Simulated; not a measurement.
# Ta2Se4Sn2, a composed functional: a self-consistent calculation at fixed positions

Program: an electronic-structure code (development build), plane waves with its own PAW datasets. The cell is a known structure type with other elements put in, at an estimated volume. It was generated, and needn't be a real material.

## Input

Lengths are in Å, energies in eV and positions fractional. Keys for the starting density, mixing and convergence are left out.

```yaml
crystal:
  lattice:
    - [1.716183, 2.972512, 0.0]
    - [-1.716183, 2.972512, 0.0]
    - [0.0, 0.0, 18.102544]
  atoms:
    - { symbol: Ta, position: [0.3333, 0.3334, 0.25] }
    - { symbol: Ta, position: [0.6666, 0.6667, 0.75] }
    - { symbol: Se, position: [0.0, 0.0, 0.1606] }
    - { symbol: Se, position: [0.0, 0.0, 0.6606] }
    - { symbol: Se, position: [0.0, 0.0, 0.3394] }
    - { symbol: Se, position: [0.0, 0.0, 0.8394] }
    - { symbol: Sn, position: [0.0, 0.0, 0.0] }
    - { symbol: Sn, position: [0.0, 0.0, 0.5] }
kpoints:
  mp_grid: { grid: [4, 4, 1], shift: [0, 0, 0] }
magnetization:
  spin_polarized: false
scf:
  occupations: { method: fermi_dirac }
hamiltonian:
  pseudopotentials: { kind: paw }
  xc:
    exchange: pbe
    correlation: pbe
    exx: [{ coeff: 0.266, omega: 1.193 }, { coeff: 0.065 }]
basis:
  ecutwfc: 420
```

## Result

The hybrid ran on the mesh above. Its free energy and density were then corrected to a 6×6×1 mesh, by adding the change that a PBE run showed between the two meshes.

- Free energy: -53805.9226 eV per cell, -6725.7403 eV per atom (its zero depends on the PAW datasets)
- Valence electrons: 118
- k-points at the start of the run: 7
- Spin: not polarised

Electrons near each atom are the smooth valence density's integral over a sphere (radii in Å: Ta 1.40, Se 1.40, Sn 1.40). The spheres may overlap, only waves up to 11 Å⁻¹ are summed, and the values aren't ionic charges.

| Atom | Electrons |
|---|---|
| Ta 1 | 11.38 |
| Ta 2 | 11.38 |
| Se 3 | 15.26 |
| Se 4 | 15.26 |
| Se 5 | 15.26 |
| Se 6 | 15.26 |
| Sn 7 | 12.03 |
| Sn 8 | 12.03 |

Long-wave Fourier components of the smooth valence density, as the integral over the cell of the density times exp(-iG·r), in electrons:

| h k l | d, Å | Re | Im |
|---|---|---|---|
| 0 0 2 | 9.051 | -24.3 | 0.00 |
| 0 0 4 | 4.526 | 6.72 | 0.00 |
| 0 0 6 | 3.017 | 46.0 | 0.00 |
| 0 1 0 | 2.973 | 52.8 | 0.00 |
| 1 0 0 | 2.973 | 52.8 | 0.00 |
| 1 1 0 | 2.973 | 52.8 | 0.00 |
| 0 1 1 | 2.933 | -11.0 | 0.00 |
| 0 1 -1 | 2.933 | 11.0 | 0.00 |
| 1 0 1 | 2.933 | -11.0 | 0.00 |
| 1 0 -1 | 2.933 | 11.0 | 0.00 |
| 1 1 1 | 2.933 | 11.0 | 0.00 |
| 1 1 -1 | 2.933 | -11.0 | 0.00 |
| 0 1 2 | 2.824 | 3.31 | 0.00 |
| 0 1 -2 | 2.824 | 3.31 | 0.00 |

This state isn't known to be the ground state.
